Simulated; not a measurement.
# La2P2Se6, PBE: a self-consistent calculation at fixed positions

Program: an electronic-structure code (development build), plane waves with its own PAW datasets. The cell is a known structure type with other elements put in, then strained and with its atoms displaced. It was generated, and needn't be a real material.

## Input

Lengths are in Å, energies in eV and positions fractional. Keys for the starting density, mixing and convergence are left out.

```yaml
crystal:
  lattice:
    - [6.446268, 3.745864, -0.081496]
    - [6.392499, -3.660567, -0.034294]
    - [4.439509, 0.064881, -5.985522]
  atoms:
    - { symbol: La, position: [0.253202, 0.766535, 0.987739] }
    - { symbol: La, position: [0.748761, 0.241023, 0.987439] }
    - { symbol: P, position: [0.156942, 0.15411, 0.426052] }
    - { symbol: P, position: [0.852795, 0.847408, 0.5749] }
    - { symbol: Se, position: [0.788587, 0.207576, 0.510894] }
    - { symbol: Se, position: [0.224686, 0.793219, 0.491934] }
    - { symbol: Se, position: [0.195061, 0.196411, 0.686026] }
    - { symbol: Se, position: [0.798272, 0.803183, 0.335892] }
    - { symbol: Se, position: [0.321878, 0.322135, 0.053016] }
    - { symbol: Se, position: [0.682952, 0.680415, 0.944551] }
kpoints:
  mp_grid: { grid: [3, 3, 3], shift: [0.0, 0.5, 0.0] }
magnetization:
  spin_polarized: false
scf:
  occupations: { method: methfessel_paxton, width: 0.0108 }
  lower_state_search: "off"
hamiltonian:
  pseudopotentials: { kind: paw }
  xc: pbe
basis:
  ecutwfc: 420
```

## Result

- Free energy: -46830.7877 eV per cell, -4683.0788 eV per atom (its zero depends on the PAW datasets)
- Energy extrapolated to zero smearing: -46830.7877 eV per cell
- Valence electrons: 128
- k-points at the start of the run: 14
- Spin: not polarised

Electrons near each atom are the smooth valence density's integral over a sphere (radii in Å: La 1.40, P 1.39, Se 1.40). The spheres may overlap, only waves up to 11 Å⁻¹ are summed, and the values aren't ionic charges.

| Atom | Electrons |
|---|---|
| La 1 | 8.29 |
| La 2 | 8.29 |
| P 3 | 4.82 |
| P 4 | 4.87 |
| Se 5 | 15.12 |
| Se 6 | 15.11 |
| Se 7 | 15.21 |
| Se 8 | 15.18 |
| Se 9 | 15.24 |
| Se 10 | 15.20 |

Long-wave Fourier components of the smooth valence density, as its integral over the cell times exp(-iG·r), in electrons:

| h k l | d, Å | Re | Im |
|---|---|---|---|
| 1 1 1 | 6.106 | 2.88 | 1.30 |
| 1 0 0 | 6.012 | 6.79 | -0.02 |
| 0 1 0 | 5.991 | 10.3 | 0.01 |
| 0 0 1 | 5.945 | -4.99 | 2.66 |
| 1 0 1 | 5.300 | -13.6 | -0.22 |
| 0 1 1 | 5.205 | -11.1 | -1.12 |
| 1 1 0 | 5.121 | 0.33 | -1.67 |
| 2 1 1 | 3.725 | 19.6 | -0.58 |
| 1 1 2 | 3.724 | 37.2 | -0.16 |
| 1 -1 0 | 3.703 | 21.4 | 0.84 |
| 1 2 1 | 3.682 | 20.8 | -0.24 |
| 0 1 -1 | 3.642 | -34.4 | -1.84 |
| 1 0 -1 | 3.620 | -30.6 | -1.99 |
| 2 1 2 | 3.211 | 45.2 | -3.11 |

This state isn't known to be the ground state.
